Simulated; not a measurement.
# Au12Zn4, a composed functional: a self-consistent calculation at fixed positions

Program: an electronic-structure code (development build), plane waves with its own PAW datasets. The cell is a slab in vacuum. It was generated, and needn't be a real material.

## Input

Lengths are in Å, energies in eV and positions fractional. Keys for the starting density, mixing and convergence are left out.

```yaml
crystal:
  lattice:
    - [8.811586, 0.0, 0.0]
    - [-1.85024, -5.16006, 0.0]
    - [0.0, 0.0, 16.084805]
  atoms:
    - { symbol: Au, position: [0.232486, 0.124513, 0.205459] }
    - { symbol: Au, position: [0.74929, 0.379894, 0.032519] }
    - { symbol: Au, position: [0.768065, 0.861289, 0.1948] }
    - { symbol: Au, position: [0.25375, 0.617296, 0.037417] }
    - { symbol: Zn, position: [0.730662, 0.375917, 0.210797] }
    - { symbol: Zn, position: [0.259801, 0.117068, 0.028778] }
    - { symbol: Zn, position: [0.259156, 0.637875, 0.199476] }
    - { symbol: Zn, position: [0.740184, 0.869018, 0.026861] }
    - { symbol: Au, position: [0.496652, 0.513085, 0.116114] }
    - { symbol: Au, position: [0.48606, 0.016881, 0.285882] }
    - { symbol: Au, position: [0.485345, 0.456375, 0.282173] }
    - { symbol: Au, position: [0.495891, 0.013232, 0.121168] }
    - { symbol: Au, position: [0.013971, 0.204276, 0.082129] }
    - { symbol: Au, position: [0.997997, 0.294709, 0.265673] }
    - { symbol: Au, position: [0.991301, 0.779456, 0.305857] }
    - { symbol: Au, position: [0.989464, 0.691098, 0.135366] }
kpoints:
  mp_grid: { grid: [2, 4, 1], shift: [0.5, 0.5, 0.0] }
magnetization:
  spin_polarized: false
scf:
  occupations: { method: fermi_dirac }
  lower_state_search: "off"
hamiltonian:
  pseudopotentials: { kind: paw }
  xc: { exchange: { pbe: 0.84, b88: 0.16 }, correlation: pbesol }
basis:
  ecutwfc: 420
```

## Result

- Free energy: -171359.8729 eV per cell, -10709.9921 eV per atom (its zero depends on the PAW datasets)
- Energy extrapolated to zero smearing: -171359.7662 eV per cell
- Valence electrons: 276
- k-points at the start of the run: 4
- Spin: not polarised

Electrons near each atom are the smooth valence density's integral over a sphere (radii in Å: Au 1.40, Zn 1.40). The spheres may overlap, only waves up to 11 Å⁻¹ are summed, and the values aren't ionic charges.

| Atom | Electrons |
|---|---|
| Au 1 | 17.95 |
| Au 2 | 17.77 |
| Au 3 | 17.94 |
| Au 4 | 17.89 |
| Zn 5 | 11.37 |
| Zn 6 | 11.16 |
| Zn 7 | 11.37 |
| Zn 8 | 11.11 |
| Au 9 | 17.99 |
| Au 10 | 17.97 |
| Au 11 | 17.99 |
| Au 12 | 17.98 |
| Au 13 | 17.93 |
| Au 14 | 17.85 |
| Au 15 | 17.77 |
| Au 16 | 17.98 |

Long-wave Fourier components of the smooth valence density, as its integral over the cell times exp(-iG·r), in electrons:

| h k l | d, Å | Re | Im |
|---|---|---|---|
| 0 0 1 | 16.085 | 117 | -191 |
| 1 0 0 | 8.294 | 0.11 | -3.26 |
| 0 0 2 | 8.042 | -47.6 | -93.6 |
| 1 0 1 | 7.372 | -3.73 | 0.42 |
| 1 0 -1 | 7.372 | 2.74 | -1.18 |
| 1 0 2 | 5.774 | 0.79 | 4.09 |
| 1 0 -2 | 5.774 | 2.84 | -0.26 |
| 0 0 3 | 5.362 | 7.24 | 1.24 |
| 1 -1 0 | 5.247 | 4.42 | -9.13 |
| 0 1 0 | 5.160 | -3.50 | -4.12 |
| 1 -1 1 | 4.989 | -13.0 | 1.26 |
| 1 -1 -1 | 4.989 | 9.99 | 14.8 |
| 0 1 1 | 4.913 | -8.11 | -5.32 |
| 0 1 -1 | 4.913 | -5.37 | -2.53 |

This state isn't known to be the ground state.
